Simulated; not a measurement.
# CsTa2Sb2, a composed functional: a self-consistent calculation at fixed positions

Program: an electronic-structure code (development build), plane waves with its own PAW datasets. The cell is a known structure type with other elements put in, at an estimated volume. It was generated, and needn't be a real material.

## Input

Lengths are in Å, energies in eV and positions fractional. Keys for the starting density, mixing and convergence are left out.

```yaml
crystal:
  lattice:
    - [0.0, 4.211973, 0.0]
    - [4.211973, 0.0, 0.0]
    - [2.105987, 2.105987, -7.671029]
  atoms:
    - { symbol: Cs, position: [0.0, 0.0, 0.0] }
    - { symbol: Ta, position: [0.75, 0.25, 0.5] }
    - { symbol: Ta, position: [0.25, 0.75, 0.5] }
    - { symbol: Sb, position: [0.37, 0.37, 0.26] }
    - { symbol: Sb, position: [0.63, 0.63, 0.74] }
kpoints:
  mp_grid: { grid: [5, 5, 3], shift: [0.0, 0.0, 0.5] }
magnetization:
  spin_polarized: false
scf:
  occupations: { method: fermi_dirac, width: 0.0918 }
  lower_state_search: "off"
hamiltonian:
  pseudopotentials: { kind: paw }
  xc: { exchange: pbe, correlation: vwn5 }
basis:
  ecutwfc: 420
```

## Result

- Free energy: -38856.3525 eV per cell, -7771.2705 eV per atom (its zero depends on the PAW datasets)
- Energy extrapolated to zero smearing: -38856.3092 eV per cell
- Valence electrons: 65
- k-points at the start of the run: 24
- Spin: not polarised

Electrons near each atom are the smooth valence density's integral over a sphere (radii in Å: Cs 1.40, Ta 1.40, Sb 1.40). The spheres may overlap, only waves up to 11 Å⁻¹ are summed, and the values aren't ionic charges.

| Atom | Electrons |
|---|---|
| Cs 1 | 6.77 |
| Ta 2 | 11.21 |
| Ta 3 | 11.21 |
| Sb 4 | 13.43 |
| Sb 5 | 13.43 |

Long-wave Fourier components of the smooth valence density, as its integral over the cell times exp(-iG·r), in electrons:

| h k l | d, Å | Re | Im |
|---|---|---|---|
| 0 0 1 | 7.671 | -17.4 | 0.00 |
| 0 1 0 | 4.062 | -10.3 | 0.00 |
| 1 0 0 | 4.062 | -10.3 | 0.00 |
| 0 1 1 | 4.062 | -10.3 | 0.00 |
| 1 0 1 | 4.062 | -10.3 | 0.00 |
| 0 1 2 | 3.251 | 18.1 | 0.00 |
| 0 1 -1 | 3.251 | 18.1 | 0.00 |
| 1 0 2 | 3.251 | 18.1 | 0.00 |
| 1 0 -1 | 3.251 | 18.1 | 0.00 |
| 1 -1 0 | 2.978 | 7.92 | 0.00 |
| 1 1 1 | 2.978 | 7.92 | 0.00 |
| 1 -1 1 | 2.776 | 13.4 | 0.00 |
| 1 -1 -1 | 2.776 | 13.4 | 0.00 |
| 1 1 0 | 2.776 | 13.4 | 0.00 |

This state isn't known to be the ground state.
